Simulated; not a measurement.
# Cr4Ge4, r2SCAN: a self-consistent calculation at fixed positions

Program: an electronic-structure code (development build), plane waves with its own PAW datasets. The cell is a known structure type with other elements put in, at an estimated volume. It was generated, and needn't be a real material.

## Input

Lengths are in Å, energies in eV and positions fractional. Keys for the starting density, mixing and convergence are left out.

```yaml
crystal:
  lattice:
    - [4.744183, 0.0, 0.0]
    - [0.0, 4.744183, 0.0]
    - [0.0, 0.0, 4.744183]
  atoms:
    - { symbol: Cr, position: [0.136, 0.136, 0.136] }
    - { symbol: Cr, position: [0.364, 0.864, 0.636] }
    - { symbol: Cr, position: [0.636, 0.364, 0.864] }
    - { symbol: Cr, position: [0.864, 0.636, 0.364] }
    - { symbol: Ge, position: [0.846, 0.846, 0.846] }
    - { symbol: Ge, position: [0.654, 0.154, 0.346] }
    - { symbol: Ge, position: [0.346, 0.654, 0.154] }
    - { symbol: Ge, position: [0.154, 0.346, 0.654] }
kpoints:
  mp_grid: { grid: [4, 4, 4], shift: [0.5, 0.5, 0.5] }
magnetization:
  spin_polarized: false
scf:
  occupations: { method: fermi_dirac }
  lower_state_search: "off"
hamiltonian:
  pseudopotentials: { kind: paw }
  xc: r2scan
basis:
  ecutwfc: 500
```

## Result

- Free energy: -30740.8669 eV per cell, -3842.6084 eV per atom (its zero depends on the PAW datasets)
- Energy extrapolated to zero smearing: -30740.7197 eV per cell
- Valence electrons: 112
- k-points at the start of the run: 4
- Spin: not polarised

Electrons near each atom are the smooth valence density's integral over a sphere (radii in Å: Cr 1.40, Ge 1.40). The spheres may overlap, only waves up to 11 Å⁻¹ are summed, and the values aren't ionic charges.

| Atom | Electrons |
|---|---|
| Cr 1 | 13.76 |
| Cr 2 | 13.76 |
| Cr 3 | 13.76 |
| Cr 4 | 13.76 |
| Ge 5 | 13.35 |
| Ge 6 | 13.35 |
| Ge 7 | 13.35 |
| Ge 8 | 13.35 |

Long-wave Fourier components of the smooth valence density, as its integral over the cell times exp(-iG·r), in electrons:

| h k l | d, Å | Re | Im |
|---|---|---|---|
| 0 1 1 | 3.355 | 0.00 | -0.80 |
| 0 1 -1 | 3.355 | 0.00 | -0.80 |
| 1 0 1 | 3.355 | 0.00 | -0.80 |
| 1 0 -1 | 3.355 | 0.00 | 0.80 |
| 1 1 0 | 3.355 | 0.00 | -0.80 |
| 1 -1 0 | 3.355 | 0.00 | -0.80 |
| 1 1 1 | 2.739 | 16.7 | -5.40 |
| 1 1 -1 | 2.739 | 16.7 | 5.40 |
| 1 -1 1 | 2.739 | 16.7 | 5.40 |
| 1 -1 -1 | 2.739 | 16.7 | -5.40 |
| 0 0 2 | 2.372 | -16.0 | 0.00 |
| 0 2 0 | 2.372 | -16.0 | 0.00 |
| 2 0 0 | 2.372 | -16.0 | 0.00 |
| 0 1 2 | 2.122 | 0.00 | -1.86 |

This state isn't known to be the ground state.
